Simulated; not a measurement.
# O2SeNd2, PBE: a self-consistent calculation at fixed positions

Program: an electronic-structure code (development build), plane waves with its own PAW datasets. The cell is strained, with displaced atoms. It was generated, and needn't be a real material.

## Input

Lengths are in Å, energies in eV and positions fractional. Keys for the starting density, mixing and convergence are left out.

```yaml
crystal:
  lattice:
    - [1.964559, 3.367108, -0.046239]
    - [-2.000395, 3.387798, -0.039708]
    - [-0.011477, -0.087197, 6.922095]
  atoms:
    - { symbol: O, position: [0.327346, 0.322598, 0.60655] }
    - { symbol: O, position: [0.665016, 0.676396, 0.394016] }
    - { symbol: Se, position: [0.996406, 0.005991, 0.010841] }
    - { symbol: Nd, position: [0.335596, 0.33302, 0.289939] }
    - { symbol: Nd, position: [0.666507, 0.65917, 0.714004] }
kpoints:
  mp_grid: { grid: [5, 5, 3], shift: [0.5, 0.5, 0.5] }
magnetization:
  spin_polarized: false
scf:
  occupations: { method: fermi_dirac }
  lower_state_search: "off"
hamiltonian:
  pseudopotentials: { kind: paw }
  xc: pbe
basis:
  ecutwfc: 420
```

## Result

- Free energy: -21272.5427 eV per cell, -4254.5085 eV per atom (its zero depends on the PAW datasets)
- Energy extrapolated to zero smearing: -21272.0056 eV per cell
- Valence electrons: 56
- k-points at the start of the run: 38
- Spin: not polarised

Electrons near each atom are the smooth valence density's integral over a sphere (radii in Å: O 0.95, Se 1.40, Nd 1.40). The spheres may overlap, only waves up to 11 Å⁻¹ are summed, and the values aren't ionic charges.

| Atom | Electrons |
|---|---|
| O 1 | 5.69 |
| O 2 | 5.68 |
| Se 3 | 15.14 |
| Nd 4 | 11.65 |
| Nd 5 | 11.62 |

Long-wave Fourier components of the smooth valence density, as its integral over the cell times exp(-iG·r), in electrons:

| h k l | d, Å | Re | Im |
|---|---|---|---|
| 0 0 1 | 6.920 | 0.21 | -0.93 |
| 0 0 2 | 3.460 | 0.43 | -1.29 |
| 0 1 0 | 3.435 | -0.46 | -0.66 |
| 1 0 0 | 3.403 | -0.67 | 0.20 |
| 1 1 0 | 3.377 | -0.89 | -0.46 |
| 0 1 -1 | 3.089 | 22.2 | 0.81 |
| 1 0 -1 | 3.073 | 22.6 | 1.05 |
| 1 1 -1 | 3.065 | 9.86 | 0.54 |
| 0 1 1 | 3.065 | 9.83 | -1.29 |
| 1 0 1 | 3.035 | 9.91 | -0.14 |
| 1 1 1 | 3.005 | 23.1 | -0.86 |
| 0 1 -2 | 2.450 | 15.9 | 0.99 |
| 1 1 -2 | 2.448 | 10.1 | 1.25 |
| 1 0 -2 | 2.446 | 15.4 | 1.64 |

This state isn't known to be the ground state.
